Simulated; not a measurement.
# Ag6Bi2Se6, PBE: a self-consistent calculation at fixed positions

Program: an electronic-structure code (development build), plane waves with its own PAW datasets. The cell is a known structure type with other elements put in, then strained and with its atoms displaced. It was generated, and needn't be a real material.

## Input

Lengths are in Å, energies in eV and positions fractional. Keys for the starting density, mixing and convergence are left out.

```yaml
crystal:
  lattice:
    - [5.695777, 3.158432, 3.195721]
    - [-5.622498, 3.395211, 2.803991]
    - [0.241697, -6.61694, 3.068031]
  atoms:
    - { symbol: Ag, position: [0.472084, 0.28449, 0.914968] }
    - { symbol: Ag, position: [0.927681, 0.475314, 0.298502] }
    - { symbol: Ag, position: [0.264546, 0.930206, 0.495332] }
    - { symbol: Ag, position: [0.428485, 0.785962, 0.987356] }
    - { symbol: Ag, position: [0.798392, 0.974891, 0.442184] }
    - { symbol: Ag, position: [0.95993, 0.421464, 0.785731] }
    - { symbol: Bi, position: [0.006926, 0.013778, 0.002289] }
    - { symbol: Bi, position: [0.519571, 0.515709, 0.512801] }
    - { symbol: Se, position: [0.582555, 0.259554, 0.26982] }
    - { symbol: Se, position: [0.263528, 0.620028, 0.242496] }
    - { symbol: Se, position: [0.275107, 0.280764, 0.599381] }
    - { symbol: Se, position: [0.776436, 0.751093, 0.063919] }
    - { symbol: Se, position: [0.783985, 0.104242, 0.789283] }
    - { symbol: Se, position: [0.097985, 0.797425, 0.774464] }
kpoints:
  mp_grid: { grid: [3, 3, 3], shift: [0.0, 0.0, 0.0] }
magnetization:
  spin_polarized: false
scf:
  occupations: { method: fermi_dirac }
  lower_state_search: "off"
hamiltonian:
  pseudopotentials: { kind: paw }
  xc: pbe
basis:
  ecutwfc: 420
```

## Result

- Free energy: -103148.0818 eV per cell, -7367.7201 eV per atom (its zero depends on the PAW datasets)
- Energy extrapolated to zero smearing: -103148.0808 eV per cell
- Valence electrons: 240
- k-points at the start of the run: 14
- Spin: not polarised

Electrons near each atom are the smooth valence density's integral over a sphere (radii in Å: Ag 1.40, Bi 1.40, Se 1.40). The spheres may overlap, only waves up to 11 Å⁻¹ are summed, and the values aren't ionic charges.

| Atom | Electrons |
|---|---|
| Ag 1 | 18.01 |
| Ag 2 | 18.00 |
| Ag 3 | 18.16 |
| Ag 4 | 18.00 |
| Ag 5 | 17.98 |
| Ag 6 | 18.07 |
| Bi 7 | 13.34 |
| Bi 8 | 13.01 |
| Se 9 | 15.24 |
| Se 10 | 15.06 |
| Se 11 | 15.29 |
| Se 12 | 15.17 |
| Se 13 | 15.40 |
| Se 14 | 15.37 |

Long-wave Fourier components of the smooth valence density, as its integral over the cell times exp(-iG·r), in electrons:

| h k l | d, Å | Re | Im |
|---|---|---|---|
| 1 0 0 | 6.779 | 4.61 | 0.14 |
| 0 0 1 | 6.715 | 3.68 | 7.04 |
| 0 1 0 | 6.493 | 2.24 | 0.08 |
| 0 1 -1 | 5.796 | -16.6 | -1.06 |
| 1 -1 0 | 5.645 | -10.5 | -6.49 |
| 1 0 -1 | 5.593 | -12.4 | -0.99 |
| 1 -1 1 | 4.500 | -1.18 | 11.0 |
| 1 1 -1 | 4.317 | -2.20 | -1.77 |
| 1 0 1 | 4.229 | 7.89 | 25.8 |
| 1 -1 -1 | 4.162 | -3.55 | -3.44 |
| 1 1 0 | 4.097 | 19.7 | 20.6 |
| 0 1 1 | 4.015 | 15.2 | 29.7 |
| 0 1 -2 | 3.532 | 30.8 | 21.8 |
| 2 -1 0 | 3.481 | -39.1 | 18.0 |

This state isn't known to be the ground state.
